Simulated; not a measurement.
# Ba2Tb2F12, a composed functional: a self-consistent calculation at fixed positions

Program: an electronic-structure code (development build), plane waves with its own PAW datasets. The cell matches entry 2006096 of the Crystallography Open Database, at 0.988 times its volume per atom.

## Input

Lengths are in Å, energies in eV and positions fractional. Keys for the starting density, mixing and convergence are left out.

```yaml
crystal:
  lattice:
    - [3.864661, 5.733004, 0.0]
    - [3.864661, -5.733004, 0.0]
    - [0.0, 0.0, -5.500855]
  atoms:
    - { symbol: Ba, position: [0.25, 0.75, 0.55642] }
    - { symbol: Ba, position: [0.75, 0.25, 0.44358] }
    - { symbol: Tb, position: [0.25, 0.25, 0.0] }
    - { symbol: Tb, position: [0.75, 0.75, 0.0] }
    - { symbol: F, position: [0.43, 0.57, 0.8443] }
    - { symbol: F, position: [0.07, 0.93, 0.8443] }
    - { symbol: F, position: [0.57, 0.43, 0.1557] }
    - { symbol: F, position: [0.93, 0.07, 0.1557] }
    - { symbol: F, position: [0.6779, 0.9341, 0.7459] }
    - { symbol: F, position: [0.8221, 0.5659, 0.7459] }
    - { symbol: F, position: [0.9341, 0.6779, 0.2541] }
    - { symbol: F, position: [0.5659, 0.8221, 0.2541] }
    - { symbol: F, position: [0.3221, 0.0659, 0.2541] }
    - { symbol: F, position: [0.1779, 0.4341, 0.2541] }
    - { symbol: F, position: [0.0659, 0.3221, 0.7459] }
    - { symbol: F, position: [0.4341, 0.1779, 0.7459] }
kpoints:
  mp_grid: { grid: [3, 3, 3], shift: [0.5, 0.5, 0.0] }
magnetization:
  spin_polarized: false
scf:
  occupations: { method: fermi_dirac }
  lower_state_search: "off"
hamiltonian:
  pseudopotentials: { kind: paw }
  xc:
    exchange: { pbe: { weight: 1.0, kappa: 1.043, mu: 0.1447 } }
    correlation: { pbe: { weight: 1.0, beta: 0.036 } }
basis:
  ecutwfc: 420
```

## Result

- Free energy: -41195.3224 eV per cell, -2574.7076 eV per atom (its zero depends on the PAW datasets)
- Energy extrapolated to zero smearing: -41194.4723 eV per cell
- Valence electrons: 142
- k-points at the start of the run: 8
- Spin: not polarised

Electrons near each atom are the smooth valence density's integral over a sphere (radii in Å: Ba 1.40, Tb 1.40, F 0.96). The spheres may overlap, only waves up to 11 Å⁻¹ are summed, and the values aren't ionic charges.

| Atom | Electrons |
|---|---|
| Ba 1 | 7.35 |
| Ba 2 | 7.35 |
| Tb 3 | 17.20 |
| Tb 4 | 17.20 |
| F 5 | 6.72 |
| F 6 | 6.72 |
| F 7 | 6.72 |
| F 8 | 6.72 |
| F 9 | 6.70 |
| F 10 | 6.70 |
| F 11 | 6.70 |
| F 12 | 6.70 |
| F 13 | 6.70 |
| F 14 | 6.70 |
| F 15 | 6.70 |
| F 16 | 6.70 |

Long-wave Fourier components of the smooth valence density, as its integral over the cell times exp(-iG·r), in electrons:

| h k l | d, Å | Re | Im |
|---|---|---|---|
| 1 -1 0 | 5.733 | 32.6 | 0.00 |
| 0 0 1 | 5.501 | 31.9 | 0.00 |
| 0 1 1 | 4.174 | -0.19 | 0.00 |
| 0 1 -1 | 4.174 | 0.19 | 0.00 |
| 1 0 1 | 4.174 | 0.19 | 0.00 |
| 1 0 -1 | 4.174 | -0.19 | 0.00 |
| 1 -1 1 | 3.969 | 45.8 | 0.00 |
| 1 -1 -1 | 3.969 | 45.8 | 0.00 |
| 1 1 0 | 3.865 | -29.8 | 0.00 |
| 0 2 0 | 3.204 | -16.0 | 0.00 |
| 2 0 0 | 3.204 | -16.0 | 0.00 |
| 1 1 1 | 3.162 | -17.5 | 0.00 |
| 1 1 -1 | 3.162 | -17.5 | 0.00 |
| 1 -2 1 | 2.908 | 5.20 | 0.00 |

This state isn't known to be the ground state.
